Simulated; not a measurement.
# Cd2Hg2O4, a composed functional: a self-consistent calculation at fixed positions

Program: an electronic-structure code (development build), plane waves with its own PAW datasets. The cell is a crystal's, with a point defect. It was generated, and needn't be a real material.

## Input

Lengths are in Å, energies in eV and positions fractional. Keys for the starting density, mixing and convergence are left out.

```yaml
crystal:
  lattice:
    - [2.838628, 5.326759, -0.016981]
    - [2.896394, -1.808681, 0.003399]
    - [0.128886, 0.01626, -5.772512]
  atoms:
    - { symbol: Cd, position: [0.997541, 0.980796, 0.000225] }
    - { symbol: Hg, position: [0.503268, 0.502857, 0.998946] }
    - { symbol: Hg, position: [0.253439, 0.766542, 0.498519] }
    - { symbol: Cd, position: [0.754627, 0.247421, 0.498783] }
    - { symbol: O, position: [0.166966, 0.506434, 0.207957] }
    - { symbol: O, position: [0.667441, 0.006874, 0.20459] }
    - { symbol: O, position: [0.330374, 0.00601, 0.787447] }
    - { symbol: O, position: [0.829198, 0.501204, 0.794934] }
kpoints:
  mp_grid: { grid: [3, 5, 3], shift: [0.0, 0.0, 0.0] }
magnetization:
  spin_polarized: false
scf:
  occupations: { method: fermi_dirac }
  lower_state_search: "off"
hamiltonian:
  pseudopotentials: { kind: paw }
  xc: { exchange: slater, correlation: pbe }
basis:
  ecutwfc: 420
```

## Result

- Free energy: -45167.0548 eV per cell, -5645.8819 eV per atom (its zero depends on the PAW datasets)
- Energy extrapolated to zero smearing: -45167.0479 eV per cell
- Valence electrons: 104
- k-points at the start of the run: 23
- Spin: not polarised

Electrons near each atom are the smooth valence density's integral over a sphere (radii in Å: Cd 1.40, Hg 1.40, O 0.95). The spheres may overlap, only waves up to 11 Å⁻¹ are summed, and the values aren't ionic charges.

| Atom | Electrons |
|---|---|
| Cd 1 | 18.73 |
| Hg 2 | 18.57 |
| Hg 3 | 18.90 |
| Cd 4 | 19.00 |
| O 5 | 5.54 |
| O 6 | 5.54 |
| O 7 | 5.57 |
| O 8 | 5.54 |

Long-wave Fourier components of the smooth valence density, as its integral over the cell times exp(-iG·r), in electrons:

| h k l | d, Å | Re | Im |
|---|---|---|---|
| 1 0 0 | 6.021 | 0.41 | 0.97 |
| 0 0 1 | 5.772 | 6.01 | -0.16 |
| 1 0 1 | 4.202 | 0.48 | 0.13 |
| 1 0 -1 | 4.132 | 0.51 | 0.47 |
| 0 1 0 | 3.406 | 2.33 | 0.94 |
| 1 -1 0 | 3.056 | -8.79 | -2.24 |
| 2 0 0 | 3.010 | -9.09 | 1.05 |
| 0 1 1 | 2.956 | -0.59 | 2.74 |
| 0 1 -1 | 2.911 | -0.78 | 2.97 |
| 0 0 2 | 2.886 | 35.3 | 0.32 |
| 1 1 0 | 2.881 | 41.6 | -0.17 |
| 1 -1 -1 | 2.709 | 31.8 | -1.76 |
| 1 -1 1 | 2.693 | 58.7 | -0.14 |
| 2 0 1 | 2.688 | 31.7 | -1.44 |

This state isn't known to be the ground state.
